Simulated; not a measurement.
# S3Sr2Cu, r2SCAN: a self-consistent calculation at fixed positions

Program: an electronic-structure code (development build), plane waves with its own PAW datasets. The cell is a known structure type with other elements put in, at an estimated volume. It was generated, and needn't be a real material.

## Input

Lengths are in Å, energies in eV and positions fractional. Keys for the starting density, mixing and convergence are left out.

```yaml
crystal:
  lattice:
    - [0.0, 0.0, 3.946824]
    - [0.0, -4.411786, 0.0]
    - [7.163308, 2.205893, -1.973412]
  atoms:
    - { symbol: S, position: [0.0, 0.0, 0.0] }
    - { symbol: Sr, position: [0.3521, 0.8521, 0.7042] }
    - { symbol: Sr, position: [0.6479, 0.1479, 0.2958] }
    - { symbol: Cu, position: [0.0, 0.5, 0.0] }
    - { symbol: S, position: [0.1547, 0.6547, 0.3094] }
    - { symbol: S, position: [0.8453, 0.3453, 0.6906] }
kpoints:
  mp_grid: { grid: [5, 4, 3], shift: [0.0, 0.0, 0.5] }
magnetization:
  spin_polarized: false
scf:
  occupations: { method: fermi_dirac }
  lower_state_search: "off"
hamiltonian:
  pseudopotentials: { kind: paw }
  xc: r2scan
basis:
  ecutwfc: 500
```

## Result

- Free energy: -16468.2902 eV per cell, -2744.7150 eV per atom (its zero depends on the PAW datasets)
- Energy extrapolated to zero smearing: -16468.2632 eV per cell
- Valence electrons: 57
- k-points at the start of the run: 31
- Spin: not polarised

Electrons near each atom are the smooth valence density's integral over a sphere (radii in Å: S 1.32, Sr 1.40, Cu 1.40). The spheres may overlap, only waves up to 11 Å⁻¹ are summed, and the values aren't ionic charges.

| Atom | Electrons |
|---|---|
| S 1 | 5.62 |
| Sr 2 | 8.13 |
| Sr 3 | 8.13 |
| Cu 4 | 19.04 |
| S 5 | 5.51 |
| S 6 | 5.51 |

Long-wave Fourier components of the smooth valence density, as its integral over the cell times exp(-iG·r), in electrons:

| h k l | d, Å | Re | Im |
|---|---|---|---|
| 0 0 1 | 7.163 | 14.6 | 0.00 |
| 0 1 0 | 4.216 | -9.14 | 0.00 |
| 0 1 -1 | 4.216 | -9.14 | 0.00 |
| 1 0 0 | 3.805 | 16.7 | 0.00 |
| 1 0 -1 | 3.805 | 16.7 | 0.00 |
| 0 0 2 | 3.582 | 4.41 | 0.00 |
| 0 1 1 | 3.241 | -15.4 | 0.00 |
| 0 1 -2 | 3.241 | -15.4 | 0.00 |
| 1 0 1 | 3.042 | 20.8 | 0.00 |
| 1 0 -2 | 3.042 | 20.8 | 0.00 |
| 1 1 -1 | 2.942 | -26.0 | 0.00 |
| 1 -1 0 | 2.942 | -26.0 | 0.00 |
| 1 1 0 | 2.721 | -7.68 | 0.00 |
| 1 1 -2 | 2.721 | -7.68 | 0.00 |

This state isn't known to be the ground state.
